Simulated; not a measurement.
# La2Cu8P5As, LDA: a self-consistent calculation at fixed positions

Program: an electronic-structure code (development build), plane waves with its own PAW datasets. The cell is a crystal's, with a point defect. It was generated, and needn't be a real material.

## Input

Lengths are in Å, energies in eV and positions fractional. Keys for the starting density, mixing and convergence are left out.

```yaml
crystal:
  lattice:
    - [5.765958, 0.18048, -0.02124]
    - [0.18048, 5.952479, -0.070769]
    - [-0.026983, -0.089902, 7.529322]
  atoms:
    - { symbol: La, position: [0.260202, 0.247963, 0.015681] }
    - { symbol: La, position: [0.770893, 0.739771, 0.990469] }
    - { symbol: Cu, position: [0.48115, 0.999388, 0.668929] }
    - { symbol: Cu, position: [0.499872, 0.464673, 0.689082] }
    - { symbol: Cu, position: [0.026632, 0.485012, 0.678615] }
    - { symbol: Cu, position: [0.993585, 0.021286, 0.687052] }
    - { symbol: Cu, position: [0.966332, 0.991667, 0.30997] }
    - { symbol: Cu, position: [0.983597, 0.490968, 0.313571] }
    - { symbol: Cu, position: [0.497776, 0.512316, 0.334286] }
    - { symbol: Cu, position: [0.515908, 0.00575, 0.337765] }
    - { symbol: P, position: [0.765582, 0.281998, 0.853761] }
    - { symbol: P, position: [0.251537, 0.763432, 0.846385] }
    - { symbol: As, position: [0.242615, 0.76572, 0.132216] }
    - { symbol: P, position: [0.740117, 0.258365, 0.139883] }
    - { symbol: P, position: [0.243149, 0.252767, 0.480878] }
    - { symbol: P, position: [0.743257, 0.755827, 0.510446] }
kpoints:
  mp_grid: { grid: [3, 3, 3], shift: [0.0, 0.0, 0.0] }
magnetization:
  spin_polarized: false
scf:
  occupations: { method: gaussian, width: 0.0218 }
  lower_state_search: "off"
hamiltonian:
  pseudopotentials: { kind: paw }
  xc: lda
total_charge: 2
basis:
  ecutwfc: 420
```

## Result

- Free energy: -73033.8718 eV per cell, -4564.6170 eV per atom (its zero depends on the PAW datasets)
- Energy extrapolated to zero smearing: -73033.8713 eV per cell
- Valence electrons: 212
- k-points at the start of the run: 14
- Spin: not polarised

Electrons near each atom are the smooth valence density's integral over a sphere (radii in Å: La 1.40, Cu 1.40, P 1.39, As 1.40). The spheres may overlap, only waves up to 11 Å⁻¹ are summed, and the values aren't ionic charges.

| Atom | Electrons |
|---|---|
| La 1 | 8.24 |
| La 2 | 8.24 |
| Cu 3 | 18.58 |
| Cu 4 | 18.61 |
| Cu 5 | 18.62 |
| Cu 6 | 18.54 |
| Cu 7 | 18.55 |
| Cu 8 | 18.55 |
| Cu 9 | 18.48 |
| Cu 10 | 18.66 |
| P 11 | 4.84 |
| P 12 | 4.81 |
| As 13 | 14.39 |
| P 14 | 4.77 |
| P 15 | 4.62 |
| P 16 | 4.57 |

Long-wave Fourier components of the smooth valence density, as its integral over the cell times exp(-iG·r), in electrons:

| h k l | d, Å | Re | Im |
|---|---|---|---|
| 0 0 1 | 7.528 | -36.0 | -6.20 |
| 0 1 0 | 5.943 | 0.71 | 2.31 |
| 1 0 0 | 5.758 | 0.73 | -6.82 |
| 0 1 -1 | 4.719 | -13.4 | 10.1 |
| 0 1 1 | 4.612 | 11.0 | 7.45 |
| 1 0 -1 | 4.587 | 4.90 | -5.38 |
| 1 0 1 | 4.560 | 7.84 | -8.65 |
| 1 1 0 | 4.268 | 1.62 | 3.05 |
| 1 -1 0 | 4.014 | -2.78 | 2.12 |
| 0 0 2 | 3.764 | -65.5 | -7.09 |
| 1 1 -1 | 3.748 | 8.16 | 3.41 |
| 1 1 1 | 3.679 | 11.3 | -6.82 |
| 1 -1 1 | 3.559 | -1.76 | 1.01 |
| 1 -1 -1 | 3.525 | -4.30 | -12.6 |

This state isn't known to be the ground state.
